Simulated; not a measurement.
# Li3PrBi2, PBE: a self-consistent calculation at fixed positions

Program: an electronic-structure code (development build), plane waves with its own PAW datasets. The cell is strained, with displaced atoms. It was generated, and needn't be a real material.

## Input

Lengths are in Å, energies in eV and positions fractional. Keys for the starting density, mixing and convergence are left out.

```yaml
crystal:
  lattice:
    - [2.276827, 4.041604, -0.035063]
    - [-2.15938, 3.973797, -0.012324]
    - [-0.036224, -0.043584, 7.567804]
  atoms:
    - { symbol: Li, position: [0.306715, 0.320715, 0.610306] }
    - { symbol: Li, position: [0.672273, 0.684427, 0.370503] }
    - { symbol: Li, position: [0.102123, 0.888834, 0.46623] }
    - { symbol: Pr, position: [0.973911, 0.988721, 0.012241] }
    - { symbol: Bi, position: [0.371087, 0.35327, 0.255882] }
    - { symbol: Bi, position: [0.573939, 0.749252, 0.72194] }
kpoints:
  mp_grid: { grid: [5, 5, 3], shift: [0.5, 0.0, 0.0] }
magnetization:
  spin_polarized: false
scf:
  occupations: { method: fermi_dirac }
  lower_state_search: "off"
hamiltonian:
  pseudopotentials: { kind: paw }
  xc: pbe
basis:
  ecutwfc: 420
```

## Result

- Free energy: -32343.9948 eV per cell, -5390.6658 eV per atom (its zero depends on the PAW datasets)
- Energy extrapolated to zero smearing: -32343.7281 eV per cell
- Valence electrons: 52
- k-points at the start of the run: 38
- Spin: not polarised

Electrons near each atom are the smooth valence density's integral over a sphere (radii in Å: Li 1.40, Pr 1.40, Bi 1.40). The spheres may overlap, only waves up to 11 Å⁻¹ are summed, and the values aren't ionic charges.

| Atom | Electrons |
|---|---|
| Li 1 | 3.03 |
| Li 2 | 2.94 |
| Li 3 | 2.83 |
| Pr 4 | 10.40 |
| Bi 5 | 13.14 |
| Bi 6 | 13.06 |

Long-wave Fourier components of the smooth valence density, as its integral over the cell times exp(-iG·r), in electrons:

| h k l | d, Å | Re | Im |
|---|---|---|---|
| 0 0 1 | 7.567 | 1.66 | -1.81 |
| 1 1 0 | 4.006 | 0.60 | 2.74 |
| 1 0 0 | 3.930 | -8.67 | -2.97 |
| 0 1 0 | 3.832 | 1.20 | 3.96 |
| 0 0 2 | 3.784 | -9.70 | -2.94 |
| 1 1 -1 | 3.558 | -8.13 | 6.15 |
| 1 1 1 | 3.524 | 22.9 | -0.93 |
| 1 0 -1 | 3.508 | 16.4 | 4.44 |
| 1 0 1 | 3.468 | -0.45 | -0.34 |
| 0 1 1 | 3.422 | -6.79 | 2.65 |
| 0 1 -1 | 3.415 | 19.7 | -6.64 |
| 1 1 -2 | 2.767 | 10.3 | -0.59 |
| 1 0 -2 | 2.745 | 17.9 | 0.14 |
| 1 1 2 | 2.735 | 10.3 | 1.52 |

This state isn't known to be the ground state.
